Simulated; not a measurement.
# Au3In3Y3, a composed functional: a self-consistent calculation at fixed positions

Program: an electronic-structure code (development build), plane waves with its own PAW datasets. The cell is a known structure type with other elements put in, then strained and with its atoms displaced. It was generated, and needn't be a real material.

## Input

Lengths are in Å, energies in eV and positions fractional. Keys for the starting density, mixing and convergence are left out.

```yaml
crystal:
  lattice:
    - [3.732317, 6.436147, -0.076115]
    - [-3.993733, 6.587076, -0.21983]
    - [0.074334, -0.088376, 3.946226]
  atoms:
    - { symbol: Au, position: [0.004318, 0.997496, 0.506984] }
    - { symbol: In, position: [0.269553, 0.755607, 0.027766] }
    - { symbol: In, position: [0.73923, 0.029072, 0.943401] }
    - { symbol: In, position: [0.026832, 0.248469, 0.966388] }
    - { symbol: "Y", position: [0.592266, 0.409975, 0.454946] }
    - { symbol: "Y", position: [0.45576, 0.979528, 0.544774] }
    - { symbol: "Y", position: [0.034658, 0.569303, 0.505183] }
    - { symbol: Au, position: [0.337502, 0.347679, 0.996905] }
    - { symbol: Au, position: [0.667303, 0.651877, 0.016709] }
kpoints:
  mp_grid: { grid: [3, 3, 5], shift: [0.5, 0.0, 0.0] }
magnetization:
  spin_polarized: false
scf:
  occupations: { method: fermi_dirac }
  lower_state_search: "off"
hamiltonian:
  pseudopotentials: { kind: paw }
  xc: { exchange: pbe, correlation: pbe }
basis:
  ecutwfc: 420
```

## Result

- Free energy: -67792.9795 eV per cell, -7532.5533 eV per atom (its zero depends on the PAW datasets)
- Energy extrapolated to zero smearing: -67792.9290 eV per cell
- Valence electrons: 129
- k-points at the start of the run: 23
- Spin: not polarised

Electrons near each atom are the smooth valence density's integral over a sphere (radii in Å: Au 1.40, In 1.40, Y 1.40). The spheres may overlap, only waves up to 11 Å⁻¹ are summed, and the values aren't ionic charges.

| Atom | Electrons |
|---|---|
| Au 1 | 18.06 |
| In 2 | 11.65 |
| In 3 | 11.71 |
| In 4 | 11.61 |
| Y 5 | 8.93 |
| Y 6 | 8.91 |
| Y 7 | 8.87 |
| Au 8 | 18.07 |
| Au 9 | 17.99 |

Long-wave Fourier components of the smooth valence density, as its integral over the cell times exp(-iG·r), in electrons:

| h k l | d, Å | Re | Im |
|---|---|---|---|
| 0 1 0 | 6.752 | 2.13 | -1.71 |
| 1 0 0 | 6.528 | 1.21 | -1.50 |
| 1 1 0 | 6.503 | 7.34 | 0.07 |
| 0 0 1 | 3.941 | 21.0 | 3.17 |
| 1 -1 0 | 3.859 | 21.9 | 9.06 |
| 1 2 0 | 3.843 | 28.6 | 5.91 |
| 2 1 0 | 3.719 | 22.3 | -5.22 |
| 0 1 -1 | 3.487 | -19.3 | -8.96 |
| 1 1 -1 | 3.438 | -9.19 | 1.23 |
| 1 0 1 | 3.387 | -16.3 | 1.30 |
| 0 2 0 | 3.376 | 7.46 | 0.23 |
| 1 0 -1 | 3.361 | -13.7 | -4.28 |
| 0 1 1 | 3.326 | -11.2 | 5.07 |
| 1 1 1 | 3.307 | -13.6 | -6.05 |

This state isn't known to be the ground state.
